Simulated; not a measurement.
# MnF, PBE: a self-consistent calculation at fixed positions

Program: an electronic-structure code (development build), plane waves with its own PAW datasets. The cell is a known structure type with other elements put in, then strained and with its atoms displaced. It was generated, and needn't be a real material.

## Input

Lengths are in Å, energies in eV and positions fractional. Keys for the starting density, mixing and convergence are left out.

```yaml
crystal:
  lattice:
    - [0.010121, 2.109596, 2.116089]
    - [2.12834, -0.015767, 2.141977]
    - [2.129672, 2.136816, -0.017099]
  atoms:
    - { symbol: Mn, position: [0.029775, 0.949592, 0.049223] }
    - { symbol: F, position: [0.484622, 0.522061, 0.50542] }
kpoints:
  mp_grid: { grid: [7, 7, 7], shift: [0.0, 0.0, 0.0] }
magnetization:
  spin_polarized: false
scf:
  occupations: { method: fermi_dirac }
  lower_state_search: "off"
hamiltonian:
  pseudopotentials: { kind: paw }
  xc: pbe
basis:
  ecutwfc: 420
```

## Result

- Free energy: -4703.4322 eV per cell, -2351.7161 eV per atom (its zero depends on the PAW datasets)
- Energy extrapolated to zero smearing: -4703.3440 eV per cell
- Valence electrons: 22
- k-points at the start of the run: 172
- Spin: not polarised

Electrons near each atom are the smooth valence density's integral over a sphere (radii in Å: Mn 1.40, F 0.96). The spheres may overlap, only waves up to 11 Å⁻¹ are summed, and the values aren't ionic charges.

| Atom | Electrons |
|---|---|
| Mn 1 | 14.71 |
| F 2 | 6.78 |

Long-wave Fourier components of the smooth valence density, as its integral over the cell times exp(-iG·r), in electrons:

| h k l | d, Å | Re | Im |
|---|---|---|---|
| 0 0 1 | 2.478 | 4.00 | -2.65 |
| 0 1 0 | 2.476 | 4.01 | 3.54 |
| 1 1 1 | 2.452 | 4.26 | -1.28 |
| 1 0 0 | 2.436 | 4.22 | -2.16 |
| 1 1 0 | 2.137 | 12.2 | 0.88 |
| 1 0 1 | 2.131 | 11.3 | -3.61 |
| 0 1 1 | 2.124 | 12.1 | -0.65 |
| 0 1 -1 | 1.524 | 7.15 | 2.90 |
| 1 2 1 | 1.510 | 7.95 | 0.15 |
| 1 1 2 | 1.508 | 7.43 | -2.81 |
| 1 0 -1 | 1.503 | 7.95 | 1.00 |
| 1 -1 0 | 1.500 | 7.25 | -1.94 |
| 2 1 1 | 1.494 | 7.58 | -1.84 |
| 1 2 0 | 1.296 | 1.66 | 2.10 |

This state isn't known to be the ground state.
